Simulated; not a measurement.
# Ba4Ge2Ga2N2, HSE06: a self-consistent calculation at fixed positions

Program: an electronic-structure code (development build), plane waves with its own PAW datasets. The cell is strained, with displaced atoms. It was generated, and needn't be a real material.

## Input

Lengths are in Å, energies in eV and positions fractional. Keys for the starting density, mixing and convergence are left out.

```yaml
crystal:
  lattice:
    - [7.029553, 0.085582, -0.070404]
    - [0.049704, 4.212549, -0.020506]
    - [-3.006756, -0.078493, 8.512878]
  atoms:
    - { symbol: Ba, position: [0.794144, 0.24481, 0.036934] }
    - { symbol: Ba, position: [0.19416, 0.742093, 0.960377] }
    - { symbol: Ba, position: [0.808459, 0.238482, 0.619136] }
    - { symbol: Ba, position: [0.183764, 0.750613, 0.384815] }
    - { symbol: Ge, position: [0.344794, 0.264071, 0.707435] }
    - { symbol: Ge, position: [0.659359, 0.765047, 0.297152] }
    - { symbol: Ga, position: [0.465737, 0.261409, 0.247203] }
    - { symbol: Ga, position: [0.543173, 0.748835, 0.751791] }
    - { symbol: "N", position: [0.1801, 0.24529, 0.172283] }
    - { symbol: "N", position: [0.818819, 0.742159, 0.823522] }
kpoints:
  mp_grid: { grid: [2, 3, 1], shift: [0, 0, 0] }
magnetization:
  spin_polarized: false
scf:
  occupations: { method: fermi_dirac, width: 0.0128 }
hamiltonian:
  pseudopotentials: { kind: paw }
  xc: hse06
basis:
  ecutwfc: 420
```

## Result

The hybrid ran on the mesh above. Its free energy and density were then corrected to a 3×4×2 mesh, by adding the change that a PBE run showed between the two meshes.

- Free energy: -40749.6962 eV per cell, -4074.9696 eV per atom (its zero depends on the PAW datasets)
- Valence electrons: 104
- k-points at the start of the run: 4
- Spin: not polarised

Electrons near each atom are the smooth valence density's integral over a sphere (radii in Å: Ba 1.40, Ge 1.40, Ga 1.40, N 1.02). The spheres may overlap, only waves up to 11 Å⁻¹ are summed, and the values aren't ionic charges.

| Atom | Electrons |
|---|---|
| Ba 1 | 7.42 |
| Ba 2 | 7.44 |
| Ba 3 | 7.40 |
| Ba 4 | 7.38 |
| Ge 5 | 13.02 |
| Ge 6 | 13.03 |
| Ga 7 | 12.43 |
| Ga 8 | 12.57 |
| N 9 | 4.80 |
| N 10 | 4.87 |

Long-wave Fourier components of the smooth valence density, as its integral over the cell times exp(-iG·r), in electrons:

| h k l | d, Å | Re | Im |
|---|---|---|---|
| 0 0 1 | 8.482 | 1.36 | 0.46 |
| 1 0 0 | 6.604 | -22.6 | 1.14 |
| 1 0 -1 | 6.375 | 4.48 | -0.07 |
| 1 0 1 | 4.515 | 7.15 | -0.45 |
| 1 0 -2 | 4.300 | 34.4 | -1.02 |
| 0 0 2 | 4.241 | -34.7 | 0.43 |
| 0 1 0 | 4.212 | -0.55 | 0.03 |
| 0 1 -1 | 3.787 | 1.80 | 0.88 |
| 0 1 1 | 3.758 | -2.71 | -2.02 |
| 1 1 0 | 3.582 | -12.1 | 2.98 |
| 1 1 -1 | 3.556 | -2.78 | -0.22 |
| 1 -1 0 | 3.520 | 13.7 | 1.28 |
| 2 0 -1 | 3.510 | 16.1 | 0.25 |
| 1 -1 -1 | 3.473 | 2.48 | -1.35 |

This state isn't known to be the ground state.
